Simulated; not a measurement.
# Pr2Te2, PBE: a self-consistent calculation at fixed positions

Program: an electronic-structure code (development build), plane waves with its own PAW datasets. The cell is a slab in vacuum. It was generated, and needn't be a real material.

## Input

Lengths are in Å, energies in eV and positions fractional. Keys for the starting density, mixing and convergence are left out.

```yaml
crystal:
  lattice:
    - [4.471417, 0.0, 0.0]
    - [-2.241981, 3.868957, 0.0]
    - [0.0, 0.0, 16.938108]
  atoms:
    - { symbol: Pr, position: [0.879718, 0.976628, 0.04439] }
    - { symbol: Pr, position: [0.532161, 0.443249, 0.268168] }
    - { symbol: Te, position: [0.371532, 0.852825, 0.150615] }
    - { symbol: Te, position: [0.868586, 0.080854, 0.388136] }
kpoints:
  mp_grid: { grid: [5, 5, 1], shift: [0.0, 0.0, 0.0] }
magnetization:
  spin_polarized: false
scf:
  occupations: { method: fermi_dirac }
  lower_state_search: "off"
hamiltonian:
  pseudopotentials: { kind: paw }
  xc: pbe
basis:
  ecutwfc: 420
```

## Result

- Free energy: -27830.2517 eV per cell, -6957.5629 eV per atom (its zero depends on the PAW datasets)
- Energy extrapolated to zero smearing: -27829.7109 eV per cell
- Valence electrons: 58
- k-points at the start of the run: 13
- Spin: not polarised

Electrons near each atom are the smooth valence density's integral over a sphere (radii in Å: Pr 1.40, Te 1.40). The spheres may overlap, only waves up to 11 Å⁻¹ are summed, and the values aren't ionic charges.

| Atom | Electrons |
|---|---|
| Pr 1 | 10.47 |
| Pr 2 | 10.36 |
| Te 3 | 14.33 |
| Te 4 | 14.06 |

Long-wave Fourier components of the smooth valence density, as its integral over the cell times exp(-iG·r), in electrons:

| h k l | d, Å | Re | Im |
|---|---|---|---|
| 0 0 1 | 16.938 | 7.74 | -38.8 |
| 0 0 2 | 8.469 | -3.64 | -2.94 |
| 0 0 3 | 5.646 | 3.91 | -13.9 |
| 0 0 4 | 4.234 | -10.1 | -0.08 |
| 1 -1 0 | 3.874 | 3.82 | 12.7 |
| 0 1 0 | 3.869 | 17.1 | 2.05 |
| 1 0 0 | 3.869 | -2.17 | 6.76 |
| 1 -1 1 | 3.777 | 2.01 | -3.65 |
| 1 -1 -1 | 3.777 | -9.00 | -2.54 |
| 0 1 1 | 3.772 | 5.68 | 3.58 |
| 0 1 -1 | 3.772 | 2.64 | 17.8 |
| 1 0 1 | 3.772 | -2.82 | 0.69 |
| 1 0 -1 | 3.772 | -6.15 | -13.4 |
| 1 -1 2 | 3.523 | -3.35 | 18.8 |

This state isn't known to be the ground state.
